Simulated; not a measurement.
# Sr2N4C2, PBE: a self-consistent calculation at fixed positions

Program: an electronic-structure code (development build), plane waves with its own PAW datasets. The cell is disordered. It was generated, and needn't be a real material.

## Input

Lengths are in Å, energies in eV and positions fractional. Keys for the starting density, mixing and convergence are left out.

```yaml
crystal:
  lattice:
    - [5.235528, 1.306281, 0.831845]
    - [0.168834, 5.315669, 0.769851]
    - [0.418325, 0.837002, 5.689198]
  atoms:
    - { symbol: Sr, position: [0.875943, 0.625568, 0.026017] }
    - { symbol: Sr, position: [0.080841, 0.18718, 0.5884] }
    - { symbol: "N", position: [0.894605, 0.773168, 0.486748] }
    - { symbol: "N", position: [0.577985, 0.623456, 0.680034] }
    - { symbol: "N", position: [0.283204, 0.651352, 0.511216] }
    - { symbol: "N", position: [0.389282, 0.491544, 0.207253] }
    - { symbol: C, position: [0.556377, 0.197387, 0.007122] }
    - { symbol: C, position: [0.998643, 0.046213, 0.163973] }
kpoints:
  mp_grid: { grid: [4, 4, 4], shift: [0.5, 0.5, 0.0] }
magnetization:
  spin_polarized: false
scf:
  occupations: { method: fermi_dirac }
  lower_state_search: "off"
hamiltonian:
  pseudopotentials: { kind: paw }
  xc: pbe
basis:
  ecutwfc: 420
```

## Result

- Free energy: -9108.6717 eV per cell, -1138.5840 eV per atom (its zero depends on the PAW datasets)
- Energy extrapolated to zero smearing: -9108.5749 eV per cell
- Valence electrons: 48
- k-points at the start of the run: 32
- Spin: not polarised

Electrons near each atom are the smooth valence density's integral over a sphere (radii in Å: Sr 1.40, N 1.02, C 1.06). The spheres may overlap, only waves up to 11 Å⁻¹ are summed, and the values aren't ionic charges.

| Atom | Electrons |
|---|---|
| Sr 1 | 7.97 |
| Sr 2 | 7.96 |
| N 3 | 4.34 |
| N 4 | 4.25 |
| N 5 | 4.28 |
| N 6 | 4.31 |
| C 7 | 2.99 |
| C 8 | 3.10 |

Long-wave Fourier components of the smooth valence density, as the integral over the cell of the density times exp(-iG·r), in electrons:

| h k l | d, Å | Re | Im |
|---|---|---|---|
| 0 0 1 | 5.425 | -3.41 | -0.77 |
| 1 0 0 | 5.135 | 6.88 | 0.38 |
| 0 1 0 | 5.006 | -7.41 | 5.13 |
| 0 1 1 | 4.193 | -1.87 | -1.78 |
| 1 0 1 | 4.136 | -4.58 | 7.03 |
| 1 1 0 | 4.092 | 1.87 | -0.02 |
| 1 1 1 | 3.976 | 3.53 | 1.81 |
| 1 0 -1 | 3.423 | -1.33 | 7.51 |
| 0 1 -1 | 3.317 | -1.58 | -2.91 |
| 1 -1 0 | 3.229 | 11.0 | 0.29 |
| 1 1 -1 | 2.838 | -10.4 | 5.46 |
| 1 -1 -1 | 2.813 | -2.87 | -7.72 |
| 1 -1 1 | 2.737 | -4.61 | -7.24 |
| 1 1 2 | 2.724 | -11.3 | 1.80 |

This state isn't known to be the ground state.
